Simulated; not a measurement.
# F8Cs2As2, RPBE: a self-consistent calculation at fixed positions

Program: an electronic-structure code (development build), plane waves with its own PAW datasets. The cell is strained, with displaced atoms. It was generated, and needn't be a real material.

## Input

Lengths are in Å, energies in eV and positions fractional. Keys for the starting density, mixing and convergence are left out.

```yaml
crystal:
  lattice:
    - [6.695582, 0.019236, -0.017945]
    - [0.014208, 4.753517, -0.04949]
    - [-3.239241, -0.089268, 7.708744]
  atoms:
    - { symbol: F, position: [0.560683, 0.957182, 0.70972] }
    - { symbol: F, position: [0.455786, 0.4592, 0.300261] }
    - { symbol: Cs, position: [0.083551, 0.797147, 0.788686] }
    - { symbol: Cs, position: [0.909443, 0.27888, 0.211265] }
    - { symbol: F, position: [0.48009, 0.340636, 0.863765] }
    - { symbol: F, position: [0.510056, 0.856536, 0.116991] }
    - { symbol: As, position: [0.54491, 0.293976, 0.697762] }
    - { symbol: As, position: [0.453848, 0.810106, 0.295312] }
    - { symbol: F, position: [0.832563, 0.312684, 0.842329] }
    - { symbol: F, position: [0.158588, 0.829346, 0.162722] }
    - { symbol: F, position: [0.241425, 0.30907, 0.585677] }
    - { symbol: F, position: [0.769062, 0.776999, 0.409667] }
kpoints:
  mp_grid: { grid: [3, 4, 3], shift: [0.0, 0.0, 0.5] }
magnetization:
  spin_polarized: false
scf:
  occupations: { method: fermi_dirac }
  lower_state_search: "off"
hamiltonian:
  pseudopotentials: { kind: paw }
  xc: rpbe
basis:
  ecutwfc: 420
```

## Result

- Free energy: -27573.2009 eV per cell, -2297.7667 eV per atom (its zero depends on the PAW datasets)
- Energy extrapolated to zero smearing: -27573.2009 eV per cell
- Valence electrons: 104
- k-points at the start of the run: 19
- Spin: not polarised

Electrons near each atom are the smooth valence density's integral over a sphere (radii in Å: F 0.96, Cs 1.40, As 1.40). The spheres may overlap, only waves up to 11 Å⁻¹ are summed, and the values aren't ionic charges.

| Atom | Electrons |
|---|---|
| F 1 | 6.89 |
| F 2 | 6.82 |
| Cs 3 | 6.71 |
| Cs 4 | 6.72 |
| F 5 | 6.89 |
| F 6 | 6.81 |
| As 7 | 16.72 |
| As 8 | 15.84 |
| F 9 | 6.78 |
| F 10 | 6.76 |
| F 11 | 6.75 |
| F 12 | 6.72 |

Long-wave Fourier components of the smooth valence density, as its integral over the cell times exp(-iG·r), in electrons:

| h k l | d, Å | Re | Im |
|---|---|---|---|
| 0 0 1 | 7.699 | -3.54 | 0.23 |
| 1 0 0 | 6.166 | -31.5 | 0.60 |
| 1 0 -1 | 6.114 | 13.6 | 0.76 |
| 0 1 0 | 4.753 | 1.61 | -0.83 |
| 1 0 1 | 4.096 | -0.71 | -0.70 |
| 0 1 -1 | 4.082 | -29.2 | 5.26 |
| 1 0 -2 | 4.051 | 29.6 | -0.94 |
| 0 1 1 | 4.007 | 33.7 | -4.64 |
| 0 0 2 | 3.849 | -36.2 | 0.15 |
| 1 1 -1 | 3.778 | 40.0 | -6.83 |
| 1 -1 0 | 3.769 | -6.55 | -1.27 |
| 1 1 0 | 3.759 | 5.67 | 1.19 |
| 1 -1 -1 | 3.727 | -37.4 | -4.59 |
| 2 0 -1 | 3.348 | -7.15 | 0.42 |

This state isn't known to be the ground state.
